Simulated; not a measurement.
# TiP, PBE +U: a self-consistent calculation at fixed positions

Program: an electronic-structure code (development build), plane waves with its own PAW datasets. The cell is a known structure type with other elements put in, at an estimated volume. It was generated, and needn't be a real material.

## Input

Lengths are in Å, energies in eV and positions fractional. Keys for the starting density, mixing and convergence are left out.

```yaml
crystal:
  lattice:
    - [0.0, 2.8129404, 2.8129404]
    - [2.8129404, 0.0, 2.8129404]
    - [2.8129404, 2.8129404, 0.0]
  symmetry: { detect: false, time_reversal: true }
  atoms:
    - { symbol: Ti, position: [0.0, 0.0, 0.0], spin: 1.0 }
    - { symbol: P, position: [0.25, 0.25, 0.25] }
kpoints:
  mp_grid: { grid: [6, 6, 6], shift: [0.0, 0.0, 0.0] }
magnetization:
  spin_polarized: true
scf:
  occupations: { method: fermi_dirac, width: 0.0954 }
hamiltonian:
  pseudopotentials: { kind: paw }
  xc: pbe
  hubbard:
    projectors: all-electron-ortho-atomic
    sites: [{ species: Ti, l: d, u_eff: 2.19 }]
basis:
  ecutwfc: 420
```

## Result

- Free energy: -3254.3508 eV per cell, -1627.1754 eV per atom (its zero depends on the PAW datasets)
- Energy extrapolated to zero smearing: -3254.3285 eV per cell
- Valence electrons: 17
- k-points at the start of the run: 112
- Spin: collinear, with every site's spin moment under 0.01 μB

Electrons near each atom are the smooth valence density's integral over a sphere (radii in Å: Ti 1.40, P 1.39). The spheres may overlap, only waves up to 11 Å⁻¹ are summed, and the values aren't ionic charges.

| Atom | Electrons |
|---|---|
| Ti 1 | 10.83 |
| P 2 | 4.77 |

Eigenvalues of the Hubbard occupation matrices (spin up; spin down):

- Ti 1 3d: 0.12 0.12 0.36 0.36 0.36; 0.12 0.12 0.36 0.36 0.36

Long-wave Fourier components of the smooth valence density, as its integral over the cell times exp(-iG·r), in electrons:

| h k l | d, Å | Re | Im |
|---|---|---|---|
| 0 0 1 | 3.248 | 7.63 | -2.15 |
| 0 1 0 | 3.248 | 7.63 | -2.15 |
| 1 0 0 | 3.248 | 7.63 | -2.15 |
| 1 1 1 | 3.248 | 7.63 | 2.15 |
| 0 1 1 | 2.813 | 5.25 | 0.00 |
| 1 0 1 | 2.813 | 5.25 | 0.00 |
| 1 1 0 | 2.813 | 5.25 | 0.00 |
| 0 1 -1 | 1.989 | 5.13 | 0.00 |
| 1 0 -1 | 1.989 | 5.13 | 0.00 |
| 1 1 2 | 1.989 | 5.13 | 0.00 |
| 1 2 1 | 1.989 | 5.13 | 0.00 |
| 1 -1 0 | 1.989 | 5.13 | 0.00 |
| 2 1 1 | 1.989 | 5.13 | 0.00 |
| 0 1 2 | 1.696 | 3.76 | -0.11 |

This state isn't known to be the ground state.
